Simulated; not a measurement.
# ZnHg3Br4S4Cu4, PBE: a self-consistent calculation at fixed positions

Program: an electronic-structure code (development build), plane waves with its own PAW datasets. The cell is a crystal's, with a point defect. It was generated, and needn't be a real material.

## Input

Lengths are in Å, energies in eV and positions fractional. Keys for the starting density, mixing and convergence are left out.

```yaml
crystal:
  lattice:
    - [9.745825, -0.030278, 0.050373]
    - [-0.027782, 8.989284, 0.003698]
    - [0.020826, 0.001666, 4.03586]
  atoms:
    - { symbol: Zn, position: [0.248586, 0.217213, 0.511066] }
    - { symbol: Hg, position: [0.750496, 0.77883, 0.49994] }
    - { symbol: Br, position: [0.248792, 0.977688, 0.009573] }
    - { symbol: Br, position: [0.749136, 0.017314, 0.002833] }
    - { symbol: Hg, position: [0.495558, 0.498203, 0.505599] }
    - { symbol: Hg, position: [0.991204, 0.508694, 0.495479] }
    - { symbol: S, position: [0.486731, 0.239573, 0.51117] }
    - { symbol: S, position: [0.507369, 0.758693, 0.516055] }
    - { symbol: S, position: [0.979213, 0.758394, 0.504925] }
    - { symbol: S, position: [0.01731, 0.248573, 0.490902] }
    - { symbol: Br, position: [0.252011, 0.542596, 0.994151] }
    - { symbol: Br, position: [0.752056, 0.464781, 0.012347] }
    - { symbol: Cu, position: [0.57575, 0.205805, 0.997456], spin: 1.0 }
    - { symbol: Cu, position: [0.41727, 0.793222, 0.014988], spin: 1.0 }
    - { symbol: Cu, position: [0.070393, 0.79209, 0.000775], spin: 1.0 }
    - { symbol: Cu, position: [0.921655, 0.207255, 0.026125], spin: 1.0 }
kpoints:
  mp_grid: { grid: [2, 2, 5], shift: [0.0, 0.0, 0.5] }
magnetization:
  spin_polarized: true
scf:
  occupations: { method: fermi_dirac }
hamiltonian:
  pseudopotentials: { kind: paw }
  xc: pbe
total_charge: -1
basis:
  ecutwfc: 420
```

## Result

- Free energy: -85995.5458 eV per cell, -5374.7216 eV per atom (its zero depends on the PAW datasets)
- Energy extrapolated to zero smearing: -85995.4851 eV per cell
- Valence electrons: 201
- k-points at the start of the run: 12
- Spin: collinear, with every site's spin moment under 0.01 μB

Electrons near each atom are the smooth valence density's integral over a sphere (radii in Å: Zn 1.40, Hg 1.40, Br 1.40, S 1.32, Cu 1.40). The spheres may overlap, only waves up to 11 Å⁻¹ are summed, and the values aren't ionic charges.

| Atom | Electrons |
|---|---|
| Zn 1 | 11.17 |
| Hg 2 | 18.79 |
| Br 3 | 6.18 |
| Br 4 | 6.21 |
| Hg 5 | 18.73 |
| Hg 6 | 18.78 |
| S 7 | 5.59 |
| S 8 | 5.62 |
| S 9 | 5.80 |
| S 10 | 5.59 |
| Br 11 | 6.09 |
| Br 12 | 6.09 |
| Cu 13 | 18.70 |
| Cu 14 | 18.74 |
| Cu 15 | 18.69 |
| Cu 16 | 18.68 |

Long-wave Fourier components of the smooth valence density, as its integral over the cell times exp(-iG·r), in electrons:

| h k l | d, Å | Re | Im |
|---|---|---|---|
| 1 0 0 | 9.745 | 0.60 | 8.06 |
| 0 1 0 | 8.989 | -11.0 | 8.67 |
| 1 -1 0 | 6.628 | -6.31 | -1.20 |
| 1 1 0 | 6.587 | 5.67 | 2.37 |
| 2 0 0 | 4.873 | 41.8 | 5.09 |
| 0 2 0 | 4.495 | -48.4 | 0.13 |
| 2 -1 0 | 4.295 | -22.9 | 2.93 |
| 2 1 0 | 4.273 | -27.4 | -7.74 |
| 1 -2 0 | 4.091 | -5.20 | -3.55 |
| 1 2 0 | 4.072 | 3.51 | -5.80 |
| 0 0 1 | 4.036 | 11.6 | -3.20 |
| 1 0 1 | 3.742 | 1.53 | -8.47 |
| 1 0 -1 | 3.715 | -1.03 | -2.61 |
| 0 1 1 | 3.683 | 39.9 | -6.34 |

This state isn't known to be the ground state.
